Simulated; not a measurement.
# Co2Cr4, a composed functional: a self-consistent calculation at fixed positions

Program: an electronic-structure code (development build), plane waves with its own PAW datasets. The cell is strained, with displaced atoms. It was generated, and needn't be a real material.

## Input

Lengths are in Å, energies in eV and positions fractional. Keys for the starting density, mixing and convergence are left out.

```yaml
crystal:
  lattice:
    - [0.008702, 4.095586, 4.091808]
    - [4.108656, -0.002685, 4.103195]
    - [4.108529, 4.106845, -0.002557]
  atoms:
    - { symbol: Co, position: [0.014152, 0.985853, 0.992461] }
    - { symbol: Co, position: [0.215819, 0.210467, 0.253773] }
    - { symbol: Cr, position: [0.613481, 0.607791, 0.649297] }
    - { symbol: Cr, position: [0.117264, 0.609853, 0.648953] }
    - { symbol: Cr, position: [0.618151, 0.650123, 0.090076] }
    - { symbol: Cr, position: [0.607764, 0.137127, 0.618858] }
kpoints:
  mp_grid: { grid: [4, 4, 4], shift: [0.5, 0.5, 0.5] }
magnetization:
  spin_polarized: false
scf:
  occupations: { method: methfessel_paxton, width: 0.0121 }
  lower_state_search: "off"
hamiltonian:
  pseudopotentials: { kind: paw }
  xc: { exchange: rpw86, correlation: lda }
basis:
  ecutwfc: 420
```

## Result

- Free energy: -24056.9674 eV per cell, -4009.4946 eV per atom (its zero depends on the PAW datasets)
- Energy extrapolated to zero smearing: -24056.9674 eV per cell
- Valence electrons: 90
- k-points at the start of the run: 32
- Spin: not polarised

Electrons near each atom are the smooth valence density's integral over a sphere (radii in Å: Co 1.39, Cr 1.40). The spheres may overlap, only waves up to 11 Å⁻¹ are summed, and the values aren't ionic charges.

| Atom | Electrons |
|---|---|
| Co 1 | 15.88 |
| Co 2 | 15.89 |
| Cr 3 | 12.83 |
| Cr 4 | 12.86 |
| Cr 5 | 12.87 |
| Cr 6 | 12.83 |

Long-wave Fourier components of the smooth valence density, as its integral over the cell times exp(-iG·r), in electrons:

| h k l | d, Å | Re | Im |
|---|---|---|---|
| 0 1 0 | 4.742 | 1.14 | 2.23 |
| 0 0 1 | 4.742 | 2.03 | 6.37 |
| 1 1 1 | 4.738 | -6.78 | -3.44 |
| 1 0 0 | 4.724 | 0.12 | -0.88 |
| 0 1 1 | 4.104 | -1.17 | -1.25 |
| 1 0 1 | 4.103 | -0.79 | -3.61 |
| 1 1 0 | 4.099 | 0.28 | -6.28 |
| 1 1 2 | 2.905 | 24.2 | 3.90 |
| 0 1 -1 | 2.905 | 24.5 | 13.0 |
| 1 2 1 | 2.903 | 22.0 | 8.75 |
| 1 -1 0 | 2.898 | 24.6 | -2.38 |
| 1 0 -1 | 2.897 | 24.4 | 3.81 |
| 2 1 1 | 2.895 | 22.1 | 8.71 |
| 1 0 2 | 2.477 | 16.2 | 25.7 |

This state isn't known to be the ground state.
